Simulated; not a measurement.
# P4Eu4Au4, LDA: a self-consistent calculation at fixed positions

Program: an electronic-structure code (development build), plane waves with its own PAW datasets. The cell is a slab in vacuum. It was generated, and needn't be a real material.

## Input

Lengths are in Å, energies in eV and positions fractional. Keys for the starting density, mixing and convergence are left out.

```yaml
crystal:
  lattice:
    - [8.352309, 0.0, 0.0]
    - [0.017508, -4.352168, 0.0]
    - [0.0, 0.0, 23.36395813]
  atoms:
    - { symbol: P, position: [0.254696, 0.237996, 0.4711665] }
    - { symbol: P, position: [0.233554, 0.734122, 0.63102658] }
    - { symbol: P, position: [0.750949, 0.187225, 0.36380822] }
    - { symbol: P, position: [0.753365, 0.736528, 0.52781109] }
    - { symbol: Eu, position: [0.024434, 0.763673, 0.42114696] }
    - { symbol: Eu, position: [0.034762, 0.236417, 0.57545973] }
    - { symbol: Eu, position: [0.48506, 0.73291, 0.42062026] }
    - { symbol: Eu, position: [0.499229, 0.226534, 0.5863338] }
    - { symbol: Au, position: [0.752272, 0.26853, 0.47326002] }
    - { symbol: Au, position: [0.770956, 0.731073, 0.63619178] }
    - { symbol: Au, position: [0.249165, 0.251805, 0.3643991] }
    - { symbol: Au, position: [0.249867, 0.782552, 0.52877818] }
kpoints:
  mp_grid: { grid: [2, 4, 1], shift: [0.0, 0.0, 0.0] }
magnetization:
  spin_polarized: false
scf:
  occupations: { method: gaussian, width: 0.1889 }
  lower_state_search: "off"
hamiltonian:
  pseudopotentials: { kind: paw }
  xc: lda
efield:
  axis: 3
  dipole_correction: true
basis:
  ecutwfc: 420
```

## Result

- Free energy: -88604.0385 eV per cell, -7383.6699 eV per atom (its zero depends on the PAW datasets)
- Energy extrapolated to zero smearing: -88602.7008 eV per cell
- Valence electrons: 164
- k-points at the start of the run: 6
- Spin: not polarised

Electrons near each atom are the smooth valence density's integral over a sphere (radii in Å: P 1.39, Eu 1.40, Au 1.40). The spheres may overlap, only waves up to 11 Å⁻¹ are summed, and the values aren't ionic charges.

| Atom | Electrons |
|---|---|
| P 1 | 4.61 |
| P 2 | 4.33 |
| P 3 | 4.08 |
| P 4 | 4.47 |
| Eu 5 | 14.66 |
| Eu 6 | 14.71 |
| Eu 7 | 14.65 |
| Eu 8 | 14.63 |
| Au 9 | 17.92 |
| Au 10 | 17.74 |
| Au 11 | 17.80 |
| Au 12 | 18.09 |

Long-wave Fourier components of the smooth valence density, as the integral over the cell of the density times exp(-iG·r), in electrons:

| h k l | d, Å | Re | Im |
|---|---|---|---|
| 0 0 1 | 23.364 | -137 | 0.46 |
| 0 0 2 | 11.682 | 71.7 | -0.73 |
| 1 0 0 | 8.352 | 2.72 | -7.38 |
| 1 0 1 | 7.865 | -17.8 | 7.57 |
| 1 0 -1 | 7.865 | 13.3 | 5.49 |
| 0 0 3 | 7.788 | -5.32 | 0.62 |
| 1 0 2 | 6.794 | 18.4 | -5.48 |
| 1 0 -2 | 6.794 | -15.7 | -2.72 |
| 0 0 4 | 5.841 | -32.0 | -0.05 |
| 1 0 3 | 5.696 | -2.15 | 1.61 |
| 1 0 -3 | 5.696 | 0.37 | -0.44 |
| 1 0 4 | 4.787 | -21.0 | 2.37 |
| 1 0 -4 | 4.787 | 23.4 | 3.78 |
| 0 0 5 | 4.673 | 34.0 | -0.73 |

This state isn't known to be the ground state. Spin polarisation was switched off, and a magnetic state may lie much lower.
